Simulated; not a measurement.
# Pd2YbSi2, r2SCAN: a self-consistent calculation at fixed positions

Program: an electronic-structure code (development build), plane waves with its own PAW datasets. The cell is strained, with displaced atoms. It was generated, and needn't be a real material.

## Input

Lengths are in Å, energies in eV and positions fractional. Keys for the starting density, mixing and convergence are left out.

```yaml
crystal:
  lattice:
    - [-0.00067, 4.105894, -0.001524]
    - [4.106361, -0.00067, 0.000761]
    - [2.051929, 2.054449, -4.950095]
  atoms:
    - { symbol: Pd, position: [0.745125, 0.237387, 0.494534] }
    - { symbol: Pd, position: [0.244348, 0.724421, 0.500955] }
    - { symbol: Yb, position: [0.984257, 0.012724, 0.999165] }
    - { symbol: Si, position: [0.376429, 0.387043, 0.250627] }
    - { symbol: Si, position: [0.631015, 0.637557, 0.743221] }
kpoints:
  mp_grid: { grid: [5, 5, 4], shift: [0.0, 0.0, 0.0] }
magnetization:
  spin_polarized: false
scf:
  occupations: { method: fermi_dirac }
  lower_state_search: standard
hamiltonian:
  pseudopotentials: { kind: paw }
  xc: r2scan
basis:
  ecutwfc: 500
```

## Result

- Free energy: -29059.6404 eV per cell, -5811.9281 eV per atom (its zero depends on the PAW datasets)
- Energy extrapolated to zero smearing: -29059.5614 eV per cell
- Valence electrons: 68
- k-points at the start of the run: 51
- Spin: not polarised

Electrons near each atom are the smooth valence density's integral over a sphere (radii in Å: Pd 1.40, Yb 1.40, Si 1.40). The spheres may overlap, only waves up to 11 Å⁻¹ are summed, and the values aren't ionic charges.

| Atom | Electrons |
|---|---|
| Pd 1 | 17.73 |
| Pd 2 | 17.74 |
| Yb 3 | 22.01 |
| Si 4 | 3.83 |
| Si 5 | 3.81 |

Long-wave Fourier components of the smooth valence density, as its integral over the cell times exp(-iG·r), in electrons:

| h k l | d, Å | Re | Im |
|---|---|---|---|
| 0 0 1 | 4.950 | -10.1 | -0.33 |
| 1 0 1 | 3.794 | 16.3 | 1.97 |
| 0 1 0 | 3.793 | 14.8 | -1.42 |
| 0 1 1 | 3.792 | 16.5 | -1.17 |
| 1 0 0 | 3.792 | 15.9 | 1.90 |
| 1 -1 0 | 2.904 | -4.87 | 4.97 |
| 1 1 1 | 2.903 | -4.40 | -3.60 |
| 1 0 2 | 2.573 | 14.9 | 1.59 |
| 0 1 -1 | 2.573 | 16.9 | -1.23 |
| 0 1 2 | 2.572 | 15.7 | -1.08 |
| 1 0 -1 | 2.571 | 15.2 | 1.34 |
| 1 -1 1 | 2.506 | 33.9 | 1.20 |
| 1 1 2 | 2.504 | 33.9 | 4.03 |
| 1 -1 -1 | 2.504 | 33.9 | 0.49 |

This state isn't known to be the ground state.
